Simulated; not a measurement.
# NBiCa3, r2SCAN: a self-consistent calculation at fixed positions

Program: an electronic-structure code (development build), plane waves with its own PAW datasets. The cell is a slab in vacuum. It was generated, and needn't be a real material.

## Input

Lengths are in Å, energies in eV and positions fractional. Keys for the starting density, mixing and convergence are left out.

```yaml
crystal:
  lattice:
    - [5.02164, 0.0, 0.0]
    - [-0.065234, 4.947924, 0.0]
    - [0.0, 0.0, 19.63400436]
  atoms:
    - { symbol: "N", position: [0.523588, 0.463845, 0.56452629] }
    - { symbol: Bi, position: [0.04358, 0.029557, 0.43292239] }
    - { symbol: Ca, position: [0.513789, 0.487916, 0.44364494] }
    - { symbol: Ca, position: [0.986057, 0.491314, 0.56120957] }
    - { symbol: Ca, position: [0.485384, 0.991, 0.56707762] }
kpoints:
  mp_grid: { grid: [4, 4, 1], shift: [0.5, 0.5, 0.0] }
magnetization:
  spin_polarized: false
scf:
  occupations: { method: fermi_dirac, width: 0.0116 }
  lower_state_search: "off"
hamiltonian:
  pseudopotentials: { kind: paw }
  xc: r2scan
efield:
  axis: 3
  dipole_correction: true
  amplitude: -0.251
basis:
  ecutwfc: 500
```

## Result

- Free energy: -18263.9998 eV per cell, -3652.8000 eV per atom (its zero depends on the PAW datasets)
- Energy extrapolated to zero smearing: -18263.9998 eV per cell
- Valence electrons: 50
- k-points at the start of the run: 8
- Spin: not polarised

Electrons near each atom are the smooth valence density's integral over a sphere (radii in Å: N 1.02, Bi 1.40, Ca 1.40). The spheres may overlap, only waves up to 11 Å⁻¹ are summed, and the values aren't ionic charges.

| Atom | Electrons |
|---|---|
| N 1 | 4.69 |
| Bi 2 | 12.90 |
| Ca 3 | 8.40 |
| Ca 4 | 8.47 |
| Ca 5 | 8.46 |

Long-wave Fourier components of the smooth valence density, as its integral over the cell times exp(-iG·r), in electrons:

| h k l | d, Å | Re | Im |
|---|---|---|---|
| 0 0 1 | 19.634 | -45.3 | 0.22 |
| 0 0 2 | 9.817 | 32.8 | -0.43 |
| 0 0 3 | 6.545 | -16.0 | 0.63 |
| 1 0 0 | 5.021 | -0.92 | -1.85 |
| 0 1 0 | 4.948 | -0.67 | -3.82 |
| 0 0 4 | 4.909 | -0.71 | -0.78 |
| 1 0 1 | 4.865 | -0.36 | -2.59 |
| 1 0 -1 | 4.865 | 2.29 | 5.87 |
| 0 1 1 | 4.798 | 0.31 | -0.31 |
| 0 1 -1 | 4.798 | 1.58 | 7.24 |
| 1 0 2 | 4.470 | 1.25 | 6.05 |
| 1 0 -2 | 4.470 | -3.34 | -8.19 |
| 0 1 2 | 4.418 | -0.51 | 3.96 |
| 0 1 -2 | 4.418 | -2.73 | -8.96 |

This state isn't known to be the ground state.
